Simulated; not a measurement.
# O6Ti2B2, r2SCANh: a self-consistent calculation at fixed positions

Program: an electronic-structure code (development build), plane waves with its own PAW datasets. The cell is strained, with displaced atoms. It was generated, and needn't be a real material.

## Input

Lengths are in Å, energies in eV and positions fractional. Keys for the starting density, mixing and convergence are left out.

```yaml
crystal:
  lattice:
    - [2.34767, 4.017456, -0.015575]
    - [-2.261026, 3.967432, 0.013916]
    - [-0.060334, -2.662648, 4.940677]
  atoms:
    - { symbol: O, position: [0.919032, 0.244543, 0.739652] }
    - { symbol: O, position: [0.531574, 0.963324, 0.744711] }
    - { symbol: O, position: [0.249276, 0.530679, 0.738398] }
    - { symbol: O, position: [0.061469, 0.728559, 0.259588] }
    - { symbol: O, position: [0.43908, 0.048196, 0.226641] }
    - { symbol: O, position: [0.763823, 0.450162, 0.26102] }
    - { symbol: Ti, position: [0.994939, 0.996825, 0.985048] }
    - { symbol: Ti, position: [0.495626, 0.516011, 0.501344] }
    - { symbol: B, position: [0.253678, 0.244229, 0.741663] }
    - { symbol: B, position: [0.754597, 0.755949, 0.254841] }
kpoints:
  mp_grid: { grid: [3, 3, 2], shift: [0, 0, 0] }
magnetization:
  spin_polarized: false
scf:
  occupations: { method: gaussian, width: 0.0137 }
hamiltonian:
  pseudopotentials: { kind: paw }
  xc: r2scanh
basis:
  ecutwfc: 500
```

## Result

The hybrid ran on the mesh above. Its free energy and density were then corrected to a 5×5×4 mesh, by adding the change that an r2SCAN run showed between the two meshes.

- Free energy: -8742.3182 eV per cell, -874.2318 eV per atom (its zero depends on the PAW datasets)
- Valence electrons: 66
- k-points at the start of the run: 10
- Spin: not polarised

Electrons near each atom are the smooth valence density's integral over a sphere (radii in Å: O 0.95, Ti 1.40, B 1.15). The spheres may overlap, only waves up to 11 Å⁻¹ are summed, and the values aren't ionic charges.

| Atom | Electrons |
|---|---|
| O 1 | 5.89 |
| O 2 | 6.07 |
| O 3 | 6.03 |
| O 4 | 6.00 |
| O 5 | 5.93 |
| O 6 | 5.95 |
| Ti 7 | 11.36 |
| Ti 8 | 11.59 |
| B 9 | 5.48 |
| B 10 | 5.21 |

Long-wave Fourier components of the smooth valence density, as its integral over the cell times exp(-iG·r), in electrons:

| h k l | d, Å | Re | Im |
|---|---|---|---|
| 0 0 1 | 4.940 | -1.04 | 0.98 |
| 1 0 0 | 3.877 | -0.07 | -0.33 |
| 1 1 -1 | 3.855 | -0.04 | -1.04 |
| 0 1 0 | 3.830 | -0.37 | -0.01 |
| 1 0 -1 | 3.556 | 9.27 | 0.56 |
| 1 1 0 | 3.514 | 9.16 | -0.06 |
| 0 1 -1 | 3.473 | 9.61 | -2.31 |
| 0 1 1 | 2.718 | 20.2 | 0.62 |
| 1 1 -2 | 2.716 | 18.3 | -2.83 |
| 1 0 1 | 2.712 | 16.7 | -0.21 |
| 0 0 2 | 2.470 | -12.7 | -0.44 |
| 1 0 -2 | 2.400 | 1.08 | -2.31 |
| 1 1 1 | 2.379 | -1.34 | 2.06 |
| 0 1 -2 | 2.359 | 1.45 | 1.47 |

This state isn't known to be the ground state.
